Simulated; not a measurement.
# Zr2In2Au6Sn2Y2, PBE: a self-consistent calculation at fixed positions

Program: an electronic-structure code (development build), plane waves with its own PAW datasets. The cell is a stack of two films. It was generated, and needn't be a real material.

## Input

Lengths are in Å, energies in eV and positions fractional. Keys for the starting density, mixing and convergence are left out.

```yaml
crystal:
  lattice:
    - [4.684487, 0.106018, -0.014563]
    - [2.434058, 4.161116, -0.008021]
    - [-0.049566, -0.002908, 16.256745]
  atoms:
    - { symbol: Zr, position: [0.396228, 0.549565, 0.155626] }
    - { symbol: Zr, position: [0.729267, 0.86697, 0.402027] }
    - { symbol: In, position: [0.736037, 0.874267, 0.03177] }
    - { symbol: In, position: [0.079183, 0.195671, 0.278809] }
    - { symbol: Au, position: [0.07266, 0.203522, 0.092046] }
    - { symbol: Au, position: [0.392068, 0.55294, 0.345874] }
    - { symbol: Au, position: [0.715475, 0.873456, 0.218971] }
    - { symbol: Au, position: [0.072522, 0.205321, 0.467971] }
    - { symbol: Sn, position: [0.880247, 0.555114, 0.800212] }
    - { symbol: Sn, position: [0.558243, 0.212375, 0.57347] }
    - { symbol: "Y", position: [0.206444, 0.876925, 0.70416] }
    - { symbol: "Y", position: [0.220753, 0.886908, 0.924709] }
    - { symbol: Au, position: [0.907297, 0.548644, 0.616769] }
    - { symbol: Au, position: [0.557895, 0.222549, 0.843218] }
kpoints:
  mp_grid: { grid: [5, 5, 2], shift: [0.5, 0.5, 0.5] }
magnetization:
  spin_polarized: false
scf:
  occupations: { method: fermi_dirac }
  lower_state_search: "off"
hamiltonian:
  pseudopotentials: { kind: paw }
  xc: pbe
basis:
  ecutwfc: 420
```

## Result

- Free energy: -118211.8036 eV per cell, -8443.7003 eV per atom (its zero depends on the PAW datasets)
- Energy extrapolated to zero smearing: -118211.6967 eV per cell
- Valence electrons: 214
- k-points at the start of the run: 25
- Spin: not polarised

Electrons near each atom are the smooth valence density's integral over a sphere (radii in Å: Zr 1.40, In 1.40, Au 1.40, Sn 1.40, Y 1.40). The spheres may overlap, only waves up to 11 Å⁻¹ are summed, and the values aren't ionic charges.

| Atom | Electrons |
|---|---|
| Zr 1 | 9.90 |
| Zr 2 | 9.92 |
| In 3 | 11.58 |
| In 4 | 11.53 |
| Au 5 | 17.95 |
| Au 6 | 17.93 |
| Au 7 | 17.97 |
| Au 8 | 17.89 |
| Sn 9 | 12.38 |
| Sn 10 | 12.31 |
| Y 11 | 8.84 |
| Y 12 | 8.90 |
| Au 13 | 17.96 |
| Au 14 | 17.92 |

Long-wave Fourier components of the smooth valence density, as its integral over the cell times exp(-iG·r), in electrons:

| h k l | d, Å | Re | Im |
|---|---|---|---|
| 0 0 1 | 16.256 | -7.54 | -16.8 |
| 0 0 2 | 8.128 | -9.97 | -1.09 |
| 0 0 3 | 5.419 | -11.6 | 0.28 |
| 1 1 0 | 4.147 | -19.1 | -3.67 |
| 0 1 0 | 4.105 | 4.07 | -13.5 |
| 0 0 4 | 4.064 | -21.6 | -22.0 |
| 1 1 -1 | 4.024 | 10.6 | 7.70 |
| 1 1 1 | 4.013 | -3.09 | -0.22 |
| 1 0 0 | 3.990 | 11.3 | 10.3 |
| 0 1 -1 | 3.980 | 11.5 | 18.4 |
| 0 1 1 | 3.980 | 21.3 | -3.50 |
| 1 0 -1 | 3.880 | 2.70 | -0.74 |
| 1 0 1 | 3.870 | -14.4 | 3.88 |
| 1 1 -2 | 3.703 | 7.05 | -27.0 |

This state isn't known to be the ground state.
